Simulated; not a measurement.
# Rh5Sr2B4, PBE: a self-consistent calculation at fixed positions

Program: an electronic-structure code (development build), plane waves with its own PAW datasets. The cell is strained, with displaced atoms. It was generated, and needn't be a real material.

## Input

Lengths are in Å, energies in eV and positions fractional. Keys for the starting density, mixing and convergence are left out.

```yaml
crystal:
  lattice:
    - [-5.588876, -0.029957, -0.080662]
    - [2.879114, 0.15178, 5.892906]
    - [2.821506, 5.289874, 0.158081]
  atoms:
    - { symbol: Rh, position: [0.29545, 0.510704, 0.521467] }
    - { symbol: Rh, position: [0.779866, 0.48315, 0.546445] }
    - { symbol: Rh, position: [0.988027, 0.964554, 0.506914] }
    - { symbol: Rh, position: [0.518798, 0.005527, 0.51624] }
    - { symbol: Rh, position: [0.555168, 0.020428, 0.992614] }
    - { symbol: Sr, position: [0.161391, 0.30132, 0.000277] }
    - { symbol: Sr, position: [0.904107, 0.728172, 0.038116] }
    - { symbol: B, position: [0.463135, 0.272021, 0.681156] }
    - { symbol: B, position: [0.794218, 0.27872, 0.286784] }
    - { symbol: B, position: [0.539868, 0.756961, 0.338094] }
    - { symbol: B, position: [0.231086, 0.748624, 0.671429] }
kpoints:
  mp_grid: { grid: [4, 3, 4], shift: [0.0, 0.5, 0.5] }
magnetization:
  spin_polarized: false
scf:
  occupations: { method: fermi_dirac }
  lower_state_search: "off"
hamiltonian:
  pseudopotentials: { kind: paw }
  xc: pbe
basis:
  ecutwfc: 420
```

## Result

- Free energy: -39730.8307 eV per cell, -3611.8937 eV per atom (its zero depends on the PAW datasets)
- Energy extrapolated to zero smearing: -39730.7521 eV per cell
- Valence electrons: 117
- k-points at the start of the run: 24
- Spin: not polarised

Electrons near each atom are the smooth valence density's integral over a sphere (radii in Å: Rh 1.40, Sr 1.40, B 1.15). The spheres may overlap, only waves up to 11 Å⁻¹ are summed, and the values aren't ionic charges.

| Atom | Electrons |
|---|---|
| Rh 1 | 16.62 |
| Rh 2 | 16.47 |
| Rh 3 | 16.39 |
| Rh 4 | 16.39 |
| Rh 5 | 16.32 |
| Sr 6 | 8.11 |
| Sr 7 | 8.09 |
| B 8 | 2.99 |
| B 9 | 2.54 |
| B 10 | 2.88 |
| B 11 | 2.89 |

Long-wave Fourier components of the smooth valence density, as its integral over the cell times exp(-iG·r), in electrons:

| h k l | d, Å | Re | Im |
|---|---|---|---|
| 0 1 0 | 5.846 | 10.4 | 0.69 |
| 0 0 1 | 5.271 | -31.9 | 7.06 |
| 1 -1 -1 | 4.641 | -8.72 | 4.77 |
| 1 -1 0 | 4.539 | -10.2 | 1.59 |
| 1 0 0 | 4.526 | -8.29 | 5.73 |
| 1 0 -1 | 4.488 | -4.01 | 3.56 |
| 0 1 1 | 4.006 | 11.5 | -7.06 |
| 0 1 -1 | 3.829 | 8.20 | -1.44 |
| 1 -2 -1 | 3.136 | -17.8 | 4.63 |
| 1 -2 0 | 3.060 | -15.3 | -2.53 |
| 1 1 0 | 3.049 | -12.8 | 11.2 |
| 1 1 -1 | 2.996 | -19.1 | 2.65 |
| 1 -1 -2 | 2.932 | 2.47 | 2.30 |
| 0 2 0 | 2.923 | 37.5 | 4.44 |

This state isn't known to be the ground state.
